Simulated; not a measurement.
# Hf4Si4Pd4, RPBE +U: a self-consistent calculation at fixed positions

Program: an electronic-structure code (development build), plane waves with its own PAW datasets. The cell matches entry 1522279 of the Crystallography Open Database, at 0.970 times its volume per atom.

## Input

Lengths are in Å, energies in eV and positions fractional. Keys for the starting density, mixing and convergence are left out.

```yaml
crystal:
  lattice:
    - [6.5032617, 0.0, 0.0]
    - [0.0, 3.83464777, 0.0]
    - [0.0, 0.0, 7.48815445]
  atoms:
    - { symbol: Hf, position: [0.0274, 0.25, 0.1815] }
    - { symbol: Hf, position: [0.4726, 0.75, 0.6815] }
    - { symbol: Hf, position: [0.5274, 0.25, 0.3185] }
    - { symbol: Hf, position: [0.9726, 0.75, 0.8185] }
    - { symbol: Si, position: [0.7645, 0.25, 0.6312] }
    - { symbol: Si, position: [0.7355, 0.75, 0.1312] }
    - { symbol: Si, position: [0.2645, 0.25, 0.8688] }
    - { symbol: Si, position: [0.2355, 0.75, 0.3688] }
    - { symbol: Pd, position: [0.1426, 0.25, 0.559] }
    - { symbol: Pd, position: [0.3574, 0.75, 0.059] }
    - { symbol: Pd, position: [0.6426, 0.25, 0.941] }
    - { symbol: Pd, position: [0.8574, 0.75, 0.441] }
kpoints:
  mp_grid: { grid: [3, 5, 3], shift: [0.5, 0.0, 0.5] }
magnetization:
  spin_polarized: false
scf:
  occupations: { method: fermi_dirac, width: 0.1263 }
  lower_state_search: "off"
hamiltonian:
  pseudopotentials: { kind: paw }
  xc: rpbe
  hubbard:
    projectors: all-electron-ortho-atomic
    sites: [{ species: Pd, l: d, u: 3.81, j: 0.67 }]
basis:
  ecutwfc: 420
```

## Result

- Free energy: -93419.1768 eV per cell, -7784.9314 eV per atom (its zero depends on the PAW datasets)
- Energy extrapolated to zero smearing: -93419.1035 eV per cell
- Valence electrons: 192
- k-points at the start of the run: 12
- Spin: not polarised

Electrons near each atom are the smooth valence density's integral over a sphere (radii in Å: Hf 1.40, Si 1.40, Pd 1.40). The spheres may overlap, only waves up to 11 Å⁻¹ are summed, and the values aren't ionic charges.

| Atom | Electrons |
|---|---|
| Hf 1 | 24.02 |
| Hf 2 | 24.02 |
| Hf 3 | 24.02 |
| Hf 4 | 24.02 |
| Si 5 | 3.90 |
| Si 6 | 3.90 |
| Si 7 | 3.90 |
| Si 8 | 3.90 |
| Pd 9 | 17.76 |
| Pd 10 | 17.76 |
| Pd 11 | 17.76 |
| Pd 12 | 17.76 |

Eigenvalues of the Hubbard occupation matrices (for one spin):

- Pd 9 4d: 0.92 0.92 0.93 0.94 0.95
- Pd 10 4d: 0.92 0.92 0.93 0.94 0.95
- Pd 11 4d: 0.92 0.92 0.93 0.94 0.95
- Pd 12 4d: 0.92 0.92 0.93 0.94 0.95

Long-wave Fourier components of the smooth valence density, as its integral over the cell times exp(-iG·r), in electrons:

| h k l | d, Å | Re | Im |
|---|---|---|---|
| 1 0 1 | 4.910 | 0.20 | 0.00 |
| 1 0 -1 | 4.910 | 0.20 | 0.00 |
| 0 0 2 | 3.744 | -12.1 | 0.00 |
| 0 1 1 | 3.413 | -45.2 | 0.00 |
| 0 1 -1 | 3.413 | 45.2 | 0.00 |
| 2 0 0 | 3.252 | 52.5 | 0.00 |
| 1 0 2 | 3.245 | -30.1 | 0.00 |
| 1 0 -2 | 3.245 | 30.1 | 0.00 |
| 1 1 1 | 3.022 | 26.2 | 0.00 |
| 1 1 -1 | 3.022 | 26.2 | 0.00 |
| 1 -1 1 | 3.022 | -26.2 | 0.00 |
| 1 -1 -1 | 3.022 | -26.2 | 0.00 |
| 2 0 1 | 2.983 | -5.33 | 0.00 |
| 2 0 -1 | 2.983 | 5.33 | 0.00 |

This state isn't known to be the ground state.
